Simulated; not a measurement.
# NiN2Ag, CAM-B3LYP: a self-consistent calculation at fixed positions

Program: an electronic-structure code (development build), plane waves with its own PAW datasets. The cell is a known structure type with other elements put in, at an estimated volume. It was generated, and needn't be a real material.

## Input

Lengths are in Å, energies in eV and positions fractional. Keys for the starting density, mixing and convergence are left out.

```yaml
crystal:
  lattice:
    - [2.97582333, 0.0, 0.0]
    - [-1.48791116, 2.57714286, 0.0]
    - [0.0, -1.71809125, 6.15103078]
  atoms:
    - { symbol: Ni, position: [0.5, 0.0, 0.5], spin: 2.0 }
    - { symbol: "N", position: [0.1119, 0.2238, 0.3357], spin: 0.0 }
    - { symbol: "N", position: [0.8881, 0.7762, 0.6643], spin: 0.0 }
    - { symbol: Ag, position: [0.0, 0.0, 0.0], spin: 0.0 }
kpoints:
  mp_grid: { grid: [7, 7, 3], shift: [0, 0, 0] }
magnetization:
  spin_polarized: true
scf:
  occupations: { method: fermi_dirac }
hamiltonian:
  pseudopotentials: { kind: paw }
  xc: cam_b3lyp
basis:
  ecutwfc: 420
```

## Result

- Free energy: -14221.9574 eV per cell, -3555.4893 eV per atom (its zero depends on the PAW datasets)
- Energy extrapolated to zero smearing: -14221.9565 eV per cell
- Valence electrons: 47
- k-points at the start of the run: 44
- Spin: collinear
- Total spin moment of the cell: about 1.0 μB

Electrons near each atom are the smooth valence density's integral over a sphere (radii in Å: Ni 1.38, N 1.02, Ag 1.40). The spheres may overlap, only waves up to 11 Å⁻¹ are summed, and the values aren't ionic charges. The spin moments are the program's own, from other spheres that don't overlap.

| Atom | Electrons | Spin moment, μB |
|---|---|---|
| Ni 1 | 18.34 | -0.73 |
| N 2 | 4.73 | 0.69 |
| N 3 | 4.73 | 0.69 |
| Ag 4 | 18.23 | 0.13 |

Long-wave Fourier components of the smooth valence density, as its integral over the cell times exp(-iG·r), in electrons:

| h k l | d, Å | Re | Im |
|---|---|---|---|
| 0 0 1 | 6.151 | -4.26 | 0.00 |
| 0 0 2 | 3.075 | 23.2 | 0.00 |
| 0 1 -1 | 2.552 | 3.04 | 0.00 |
| 1 -1 0 | 2.552 | 3.06 | 0.00 |
| 1 0 0 | 2.552 | 3.06 | 0.00 |
| 0 1 0 | 2.482 | 23.8 | 0.00 |
| 1 0 -1 | 2.482 | 23.8 | 0.00 |
| 1 -1 1 | 2.482 | 23.8 | 0.00 |
| 0 1 -2 | 2.250 | 16.5 | 0.00 |
| 1 0 1 | 2.250 | 16.5 | 0.00 |
| 1 -1 -1 | 2.250 | 16.5 | 0.00 |
| 0 1 1 | 2.113 | -5.87 | 0.00 |
| 1 0 -2 | 2.113 | -6.01 | 0.00 |
| 1 -1 2 | 2.113 | -6.01 | 0.00 |

This state isn't known to be the ground state.
